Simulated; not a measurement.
# Cu2Be4, r2SCANh: a self-consistent calculation at fixed positions

Program: an electronic-structure code (development build), plane waves with its own PAW datasets. The cell is a known structure type with other elements put in, at an estimated volume. It was generated, and needn't be a real material.

## Input

Lengths are in Å, energies in eV and positions fractional. Keys for the starting density, mixing and convergence are left out.

```yaml
crystal:
  lattice:
    - [0.0, 2.955714, 2.955714]
    - [2.955714, 0.0, 2.955714]
    - [2.955714, 2.955714, 0.0]
  atoms:
    - { symbol: Cu, position: [0.0, 0.0, 0.0] }
    - { symbol: Cu, position: [0.25, 0.25, 0.25] }
    - { symbol: Be, position: [0.625, 0.625, 0.625] }
    - { symbol: Be, position: [0.125, 0.625, 0.625] }
    - { symbol: Be, position: [0.625, 0.625, 0.125] }
    - { symbol: Be, position: [0.625, 0.125, 0.625] }
kpoints:
  mp_grid: { grid: [3, 3, 3], shift: [0, 0, 0] }
magnetization:
  spin_polarized: false
scf:
  occupations: { method: fermi_dirac }
hamiltonian:
  pseudopotentials: { kind: paw }
  xc: r2scanh
basis:
  ecutwfc: 500
```

## Result

The hybrid ran on the mesh above. Its free energy and density were then corrected to a 5×5×5 mesh, by adding the change that an r2SCAN run showed between the two meshes.

- Free energy: -13634.7830 eV per cell, -2272.4638 eV per atom (its zero depends on the PAW datasets)
- Valence electrons: 46
- k-points at the start of the run: 4
- Spin: not polarised

Electrons near each atom are the smooth valence density's integral over a sphere (radii in Å: Cu 1.40, Be 1.31). The spheres may overlap, only waves up to 11 Å⁻¹ are summed, and the values aren't ionic charges.

| Atom | Electrons |
|---|---|
| Cu 1 | 19.17 |
| Cu 2 | 19.17 |
| Be 3 | 2.58 |
| Be 4 | 2.58 |
| Be 5 | 2.58 |
| Be 6 | 2.58 |

Long-wave Fourier components of the smooth valence density, as its integral over the cell times exp(-iG·r), in electrons:

| h k l | d, Å | Re | Im |
|---|---|---|---|
| 0 0 1 | 3.413 | 14.2 | -14.2 |
| 0 1 0 | 3.413 | 14.2 | -14.2 |
| 1 0 0 | 3.413 | 14.2 | -14.2 |
| 1 1 1 | 3.413 | 14.2 | 14.2 |
| 0 1 -1 | 2.090 | 23.6 | 0.00 |
| 1 0 -1 | 2.090 | 23.6 | 0.00 |
| 1 1 2 | 2.090 | 23.6 | 0.00 |
| 1 2 1 | 2.090 | 23.6 | 0.00 |
| 1 -1 0 | 2.090 | 23.6 | 0.00 |
| 2 1 1 | 2.090 | 23.6 | 0.00 |
| 0 1 2 | 1.782 | 10.2 | 10.2 |
| 0 2 1 | 1.782 | 10.2 | 10.2 |
| 1 0 2 | 1.782 | 10.2 | 10.2 |
| 1 1 -1 | 1.782 | 10.2 | -10.2 |

This state isn't known to be the ground state.
